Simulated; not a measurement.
# Ni4Si2O8, PBE +U: a self-consistent calculation at fixed positions

Program: an electronic-structure code (development build), plane waves with its own PAW datasets. The cell matches entry 9000729 of the Crystallography Open Database, at 1.026 times its volume per atom.

## Input

Lengths are in Å, energies in eV and positions fractional. Keys for the starting density, mixing and convergence are left out.

```yaml
crystal:
  lattice:
    - [0.0, 4.08180907, 4.08180907]
    - [4.08180907, 0.0, 4.08180907]
    - [4.08180907, 4.08180907, 0.0]
  atoms:
    - { symbol: Ni, position: [0.5, 0.5, 0.5] }
    - { symbol: Ni, position: [0.0, 0.5, 0.5] }
    - { symbol: Ni, position: [0.5, 0.5, 0.0] }
    - { symbol: Ni, position: [0.5, 0.0, 0.5] }
    - { symbol: Si, position: [0.125, 0.125, 0.125] }
    - { symbol: Si, position: [0.875, 0.875, 0.875] }
    - { symbol: O, position: [0.2435, 0.2435, 0.2435] }
    - { symbol: O, position: [0.2305, 0.7565, 0.7565] }
    - { symbol: O, position: [0.2435, 0.2435, 0.7695] }
    - { symbol: O, position: [0.7565, 0.2305, 0.7565] }
    - { symbol: O, position: [0.7695, 0.2435, 0.2435] }
    - { symbol: O, position: [0.7565, 0.7565, 0.7565] }
    - { symbol: O, position: [0.2435, 0.7695, 0.2435] }
    - { symbol: O, position: [0.7565, 0.7565, 0.2305] }
kpoints:
  mp_grid: { grid: [4, 4, 4], shift: [0.0, 0.0, 0.0] }
magnetization:
  spin_polarized: true
scf:
  occupations: { method: fermi_dirac }
hamiltonian:
  pseudopotentials: { kind: paw }
  xc: pbe
  hubbard: { projectors: atomic, sites: [{ species: Ni, l: d, u_eff: 2.41 }] }
basis:
  ecutwfc: 420
```

## Result

- Free energy: -29169.1211 eV per cell, -2083.5086 eV per atom (its zero depends on the PAW datasets)
- Energy extrapolated to zero smearing: -29169.1210 eV per cell
- Valence electrons: 128
- k-points at the start of the run: 8
- Spin: collinear
- Total spin moment of the cell: about 8.0 μB

Electrons near each atom are the smooth valence density's integral over a sphere (radii in Å: Ni 1.38, Si 1.40, O 0.95). The spheres may overlap, only waves up to 11 Å⁻¹ are summed, and the values aren't ionic charges. The spin moments are the program's own, from other spheres that don't overlap.

| Atom | Electrons | Spin moment, μB |
|---|---|---|
| Ni 1 | 17.58 | 1.62 |
| Ni 2 | 17.58 | 1.62 |
| Ni 3 | 17.58 | 1.62 |
| Ni 4 | 17.58 | 1.62 |
| Si 5 | 6.44 | 0.01 |
| Si 6 | 6.44 | 0.01 |
| O 7 | 5.80 | 0.14 |
| O 8 | 5.80 | 0.14 |
| O 9 | 5.80 | 0.14 |
| O 10 | 5.80 | 0.14 |
| O 11 | 5.80 | 0.14 |
| O 12 | 5.80 | 0.14 |
| O 13 | 5.80 | 0.14 |
| O 14 | 5.80 | 0.14 |

Long-wave Fourier components of the smooth valence density, as its integral over the cell times exp(-iG·r), in electrons:

| h k l | d, Å | Re | Im |
|---|---|---|---|
| 0 0 1 | 4.713 | -25.7 | 0.00 |
| 0 1 0 | 4.713 | -25.7 | 0.00 |
| 1 0 0 | 4.713 | -25.7 | 0.00 |
| 1 1 1 | 4.713 | 25.7 | 0.00 |
| 0 1 -1 | 2.886 | 1.76 | 0.00 |
| 1 0 -1 | 2.886 | 1.76 | 0.00 |
| 1 1 2 | 2.886 | -1.76 | 0.00 |
| 1 2 1 | 2.886 | -1.76 | 0.00 |
| 1 -1 0 | 2.886 | 1.76 | 0.00 |
| 2 1 1 | 2.886 | -1.76 | 0.00 |
| 0 1 2 | 2.461 | -25.6 | 0.00 |
| 0 2 1 | 2.461 | -25.6 | 0.00 |
| 1 0 2 | 2.461 | -25.6 | 0.00 |
| 1 1 -1 | 2.461 | 25.6 | 0.00 |

This state isn't known to be the ground state.
